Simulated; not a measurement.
# Sn8Er4Na4, revPBE +U: a self-consistent calculation at fixed positions

Program: an electronic-structure code (development build), plane waves with its own PAW datasets. The cell is a known structure type with other elements put in, then strained and with its atoms displaced. It was generated, and needn't be a real material.

## Input

Lengths are in Å, energies in eV and positions fractional. Keys for the starting density, mixing and convergence are left out.

```yaml
crystal:
  lattice:
    - [-0.026316, -0.037013, 9.952576]
    - [4.708577, 0.010897, -0.012501]
    - [2.38796, 8.808526, -5.015639]
  symmetry: { detect: false, time_reversal: true }
  atoms:
    - { symbol: Sn, position: [0.592269, 0.425188, 0.191137] }
    - { symbol: Sn, position: [0.398634, 0.601417, 0.816531] }
    - { symbol: Er, position: [0.686094, 0.734591, 0.416496] }
    - { symbol: Er, position: [0.274434, 0.203266, 0.533105] }
    - { symbol: Sn, position: [0.655397, 0.105251, 0.603018] }
    - { symbol: Sn, position: [0.068301, 0.781028, 0.426043] }
    - { symbol: Sn, position: [0.354316, 0.798384, 0.410875] }
    - { symbol: Sn, position: [0.938568, 0.180052, 0.615789] }
    - { symbol: Na, position: [0.377492, 0.341808, 0.2986] }
    - { symbol: Na, position: [0.072087, 0.631152, 0.701974] }
    - { symbol: Na, position: [0.59516, 0.596348, 0.746542] }
    - { symbol: Na, position: [0.900813, 0.350652, 0.279819] }
    - { symbol: Sn, position: [0.093749, 0.49299, 0.150634] }
    - { symbol: Sn, position: [0.958068, 0.600594, 0.86674] }
    - { symbol: Er, position: [0.271042, 0.969197, 0.026719] }
    - { symbol: Er, position: [0.714861, 0.056773, 0.992652] }
kpoints:
  mp_grid: { grid: [2, 4, 2], shift: [0.5, 0.5, 0.5] }
magnetization:
  spin_polarized: false
scf:
  occupations: { method: fermi_dirac, width: 0.0359 }
hamiltonian:
  pseudopotentials: { kind: paw }
  xc: revpbe
  hubbard:
    projectors: all-electron-ortho-atomic
    sites: [{ species: Er, l: f, u_eff: 6.74 }]
basis:
  ecutwfc: 420
```

## Result

- Free energy: -102563.9085 eV per cell, -6410.2443 eV per atom (its zero depends on the PAW datasets)
- Energy extrapolated to zero smearing: -102563.8939 eV per cell
- Valence electrons: 236
- k-points at the start of the run: 8
- Spin: not polarised

Electrons near each atom are the smooth valence density's integral over a sphere (radii in Å: Sn 1.40, Er 1.40, Na 1.40). The spheres may overlap, only waves up to 11 Å⁻¹ are summed, and the values aren't ionic charges.

| Atom | Electrons |
|---|---|
| Sn 1 | 12.31 |
| Sn 2 | 12.26 |
| Er 3 | 20.15 |
| Er 4 | 20.21 |
| Sn 5 | 12.34 |
| Sn 6 | 12.36 |
| Sn 7 | 12.43 |
| Sn 8 | 12.33 |
| Na 9 | 8.81 |
| Na 10 | 8.80 |
| Na 11 | 8.67 |
| Na 12 | 8.57 |
| Sn 13 | 12.42 |
| Sn 14 | 12.37 |
| Er 15 | 19.97 |
| Er 16 | 19.94 |

Eigenvalues of the Hubbard occupation matrices (for one spin):

- Er 3 4f: 0.00 0.99 0.99 0.99 0.99 1.00 1.00
- Er 4 4f: 0.00 0.99 0.99 0.99 0.99 1.00 1.00
- Er 15 4f: 0.00 0.99 1.00 1.00 1.00 1.00 1.00
- Er 16 4f: 0.00 1.00 1.00 1.00 1.00 1.00 1.00

Long-wave Fourier components of the smooth valence density, as its integral over the cell times exp(-iG·r), in electrons:

| h k l | d, Å | Re | Im |
|---|---|---|---|
| 0 0 1 | 8.784 | -20.5 | -5.85 |
| 1 0 -1 | 8.687 | 5.65 | -2.51 |
| 1 0 0 | 8.632 | -6.47 | -6.15 |
| 1 0 -2 | 5.064 | 3.33 | -1.10 |
| 1 0 1 | 5.031 | -3.38 | 9.60 |
| 2 0 -1 | 4.976 | 5.17 | -13.0 |
| 0 1 1 | 4.553 | -3.13 | 4.91 |
| 0 1 0 | 4.543 | -1.82 | 7.17 |
| 0 0 2 | 4.392 | 27.6 | 5.03 |
| 2 0 -2 | 4.344 | -38.2 | -7.36 |
| 2 0 0 | 4.316 | -23.3 | -12.8 |
| 1 -1 -1 | 4.265 | -18.0 | -0.18 |
| 1 1 0 | 4.247 | -7.59 | 0.27 |
| 1 -1 -2 | 3.848 | -6.18 | -19.5 |

This state isn't known to be the ground state.
